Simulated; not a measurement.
# Te4Ni6Si4, PBE: a self-consistent calculation at fixed positions

Program: an electronic-structure code (development build), plane waves with its own PAW datasets. The cell is a known structure type with other elements put in, at an estimated volume. It was generated, and needn't be a real material.

## Input

Lengths are in Å, energies in eV and positions fractional. Keys for the starting density, mixing and convergence are left out.

```yaml
crystal:
  lattice:
    - [6.591135, 0.0, 0.0]
    - [0.0, 9.011629, 0.0]
    - [0.0, 0.0, 4.186318]
  atoms:
    - { symbol: Te, position: [0.391, 0.16984, 0.0] }
    - { symbol: Te, position: [0.609, 0.83016, 0.0] }
    - { symbol: Te, position: [0.891, 0.33016, 0.0] }
    - { symbol: Te, position: [0.109, 0.66984, 0.0] }
    - { symbol: Ni, position: [0.19141, 0.41333, 0.5] }
    - { symbol: Ni, position: [0.80859, 0.58667, 0.5] }
    - { symbol: Ni, position: [0.69141, 0.08667, 0.5] }
    - { symbol: Ni, position: [0.30859, 0.91333, 0.5] }
    - { symbol: Ni, position: [0.0, 0.0, 0.0] }
    - { symbol: Ni, position: [0.5, 0.5, 0.0] }
    - { symbol: Si, position: [0.0753, 0.1501, 0.5] }
    - { symbol: Si, position: [0.9247, 0.8499, 0.5] }
    - { symbol: Si, position: [0.5753, 0.3499, 0.5] }
    - { symbol: Si, position: [0.4247, 0.6501, 0.5] }
kpoints:
  mp_grid: { grid: [3, 2, 4], shift: [0.5, 0.0, 0.5] }
magnetization:
  spin_polarized: false
scf:
  occupations: { method: methfessel_paxton, width: 0.0469 }
  lower_state_search: "off"
hamiltonian:
  pseudopotentials: { kind: paw }
  xc: pbe
basis:
  ecutwfc: 420
```

## Result

- Free energy: -65497.9403 eV per cell, -4678.4243 eV per atom (its zero depends on the PAW datasets)
- Energy extrapolated to zero smearing: -65497.9410 eV per cell
- Valence electrons: 188
- k-points at the start of the run: 8
- Spin: not polarised

Electrons near each atom are the smooth valence density's integral over a sphere (radii in Å: Te 1.40, Ni 1.38, Si 1.40). The spheres may overlap, only waves up to 11 Å⁻¹ are summed, and the values aren't ionic charges.

| Atom | Electrons |
|---|---|
| Te 1 | 13.95 |
| Te 2 | 13.95 |
| Te 3 | 13.95 |
| Te 4 | 13.95 |
| Ni 5 | 17.38 |
| Ni 6 | 17.38 |
| Ni 7 | 17.38 |
| Ni 8 | 17.38 |
| Ni 9 | 17.52 |
| Ni 10 | 17.52 |
| Si 11 | 3.32 |
| Si 12 | 3.32 |
| Si 13 | 3.32 |
| Si 14 | 3.32 |

Long-wave Fourier components of the smooth valence density, as its integral over the cell times exp(-iG·r), in electrons:

| h k l | d, Å | Re | Im |
|---|---|---|---|
| 1 1 0 | 5.320 | -1.49 | 0.00 |
| 1 -1 0 | 5.320 | -1.49 | 0.00 |
| 0 2 0 | 4.506 | 31.7 | 0.00 |
| 0 0 1 | 4.186 | 7.99 | 0.00 |
| 1 2 0 | 3.720 | 22.9 | 0.00 |
| 1 -2 0 | 3.720 | -22.9 | 0.00 |
| 2 0 0 | 3.296 | -2.63 | 0.00 |
| 1 1 1 | 3.290 | 28.1 | 0.00 |
| 1 1 -1 | 3.290 | 28.1 | 0.00 |
| 1 -1 1 | 3.290 | 28.1 | 0.00 |
| 1 -1 -1 | 3.290 | 28.1 | 0.00 |
| 2 1 0 | 3.095 | 10.7 | 0.00 |
| 2 -1 0 | 3.095 | -10.7 | 0.00 |
| 0 2 1 | 3.067 | -16.8 | 0.00 |

This state isn't known to be the ground state.
